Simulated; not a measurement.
# Sb2Li2O6, a composed functional: a self-consistent calculation at fixed positions

Program: an electronic-structure code (development build), plane waves with its own PAW datasets. The cell is a known structure type with other elements put in, at an estimated volume, with no exact symmetry. It was generated, and needn't be a real material.

## Input

Lengths are in Å, energies in eV and positions fractional. Keys for the starting density, mixing and convergence are left out.

```yaml
crystal:
  lattice:
    - [2.43962054, 4.42414597, 0.0005431]
    - [-2.38510258, 4.39266922, -0.07102897]
    - [0.05233756, -2.97902905, 5.03667683]
  atoms:
    - { symbol: Sb, position: [0.333833, 0.340754, 0.014076] }
    - { symbol: Sb, position: [0.652271, 0.659803, 0.981451] }
    - { symbol: Li, position: [0.146782, 0.135293, 0.422643] }
    - { symbol: Li, position: [0.863738, 0.867826, 0.58306] }
    - { symbol: O, position: [0.290686, 0.556163, 0.789036] }
    - { symbol: O, position: [0.930701, 0.296452, 0.784521] }
    - { symbol: O, position: [0.546146, 0.939199, 0.778924] }
    - { symbol: O, position: [0.700705, 0.443984, 0.216391] }
    - { symbol: O, position: [0.055446, 0.697885, 0.210995] }
    - { symbol: O, position: [0.453263, 0.071961, 0.224531] }
kpoints:
  mp_grid: { grid: [5, 5, 4], shift: [0.0, 0.5, 0.0] }
magnetization:
  spin_polarized: false
scf:
  occupations: { method: fermi_dirac }
  lower_state_search: "off"
hamiltonian:
  pseudopotentials: { kind: paw }
  xc: { exchange: r2scan, correlation: pbesol }
basis:
  ecutwfc: 500
```

## Result

- Free energy: -16849.4197 eV per cell, -1684.9420 eV per atom (its zero depends on the PAW datasets)
- Energy extrapolated to zero smearing: -16849.4197 eV per cell
- Valence electrons: 72
- k-points at the start of the run: 51
- Spin: not polarised

Electrons near each atom are the smooth valence density's integral over a sphere (radii in Å: Sb 1.40, Li 1.40, O 0.95). The spheres may overlap, only waves up to 11 Å⁻¹ are summed, and the values aren't ionic charges.

| Atom | Electrons |
|---|---|
| Sb 1 | 14.86 |
| Sb 2 | 14.74 |
| Li 3 | 2.84 |
| Li 4 | 2.92 |
| O 5 | 5.94 |
| O 6 | 5.97 |
| O 7 | 5.93 |
| O 8 | 5.90 |
| O 9 | 5.98 |
| O 10 | 5.93 |

Long-wave Fourier components of the smooth valence density, as its integral over the cell times exp(-iG·r), in electrons:

| h k l | d, Å | Re | Im |
|---|---|---|---|
| 0 0 1 | 5.011 | 26.1 | 0.34 |
| 1 1 -1 | 4.248 | -11.8 | -0.35 |
| 1 0 0 | 4.113 | -12.1 | -0.24 |
| 0 1 0 | 4.018 | -11.9 | -0.41 |
| 1 1 0 | 3.776 | -12.3 | 0.22 |
| 0 1 -1 | 3.725 | -13.1 | -0.03 |
| 1 0 -1 | 3.675 | -12.7 | -0.52 |
| 1 1 -2 | 2.883 | -11.6 | -0.46 |
| 1 0 1 | 2.842 | -11.4 | -0.40 |
| 0 1 1 | 2.758 | -12.9 | 0.38 |
| 2 1 -1 | 2.524 | 7.23 | -0.05 |
| 0 0 2 | 2.506 | -5.19 | 0.55 |
| 1 2 -1 | 2.495 | 7.29 | 0.33 |
| 0 1 -2 | 2.486 | -5.37 | 0.49 |

This state isn't known to be the ground state.
